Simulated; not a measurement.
# Te2Li2Eu2, HSE06: a self-consistent calculation at fixed positions

Program: an electronic-structure code (development build), plane waves with its own PAW datasets. The cell is a known structure type with other elements put in, at an estimated volume. It was generated, and needn't be a real material.

## Input

Lengths are in Å, energies in eV and positions fractional. Keys for the starting density, mixing and convergence are left out.

```yaml
crystal:
  lattice:
    - [4.80948248, 0.0, 0.0]
    - [0.0, 4.80948248, 0.0]
    - [0.0, 0.0, 7.66992747]
  atoms:
    - { symbol: Te, position: [0.25, 0.25, 0.2056], spin: 0.0 }
    - { symbol: Te, position: [0.75, 0.75, 0.7944], spin: 0.0 }
    - { symbol: Li, position: [0.75, 0.25, 0.0], spin: 0.0 }
    - { symbol: Li, position: [0.25, 0.75, 0.0], spin: 0.0 }
    - { symbol: Eu, position: [0.25, 0.25, 0.67], spin: 7.0 }
    - { symbol: Eu, position: [0.75, 0.75, 0.33], spin: 7.0 }
kpoints:
  mp_grid: { grid: [2, 2, 1], shift: [0, 0, 0] }
magnetization:
  spin_polarized: true
scf:
  occupations: { method: cold, width: 0.0315 }
hamiltonian:
  pseudopotentials: { kind: paw }
  xc: hse06
basis:
  ecutwfc: 420
```

## Result

The hybrid ran on the mesh above. Its free energy and density were then corrected to a 4×4×3 mesh, by adding the change that a PBE run showed between the two meshes.

- Free energy: -31922.2855 eV per cell, -5320.3809 eV per atom (its zero depends on the PAW datasets)
- Valence electrons: 72
- k-points at the start of the run: 3
- Spin: collinear
- Total spin moment of the cell: about 16.0 μB

Electrons near each atom are the smooth valence density's integral over a sphere (radii in Å: Te 1.40, Li 1.40, Eu 1.40). The spheres may overlap, only waves up to 11 Å⁻¹ are summed, and the values aren't ionic charges. The spin moments are the program's own, from other spheres that don't overlap.

| Atom | Electrons | Spin moment, μB |
|---|---|---|
| Te 1 | 14.15 | -0.05 |
| Te 2 | 14.15 | -0.05 |
| Li 3 | 2.64 | 0.05 |
| Li 4 | 2.64 | 0.05 |
| Eu 5 | 14.82 | 7.16 |
| Eu 6 | 14.82 | 7.16 |

Long-wave Fourier components of the smooth valence density, as its integral over the cell times exp(-iG·r), in electrons:

| h k l | d, Å | Re | Im |
|---|---|---|---|
| 0 0 1 | 7.670 | -1.33 | 0.00 |
| 0 1 1 | 4.075 | -1.40 | 0.00 |
| 0 1 -1 | 4.075 | 1.40 | 0.00 |
| 1 0 1 | 4.075 | -1.40 | 0.00 |
| 1 0 -1 | 4.075 | 1.40 | 0.00 |
| 0 0 2 | 3.835 | -27.5 | 0.00 |
| 1 1 0 | 3.401 | -38.5 | 0.00 |
| 1 -1 0 | 3.401 | 38.5 | 0.00 |
| 1 1 1 | 3.109 | 8.04 | 0.00 |
| 1 1 -1 | 3.109 | 8.04 | 0.00 |
| 1 -1 1 | 3.109 | -8.04 | 0.00 |
| 1 -1 -1 | 3.109 | -8.04 | 0.00 |
| 0 1 2 | 2.998 | -26.5 | 0.00 |
| 0 1 -2 | 2.998 | 26.5 | 0.00 |

This state isn't known to be the ground state.
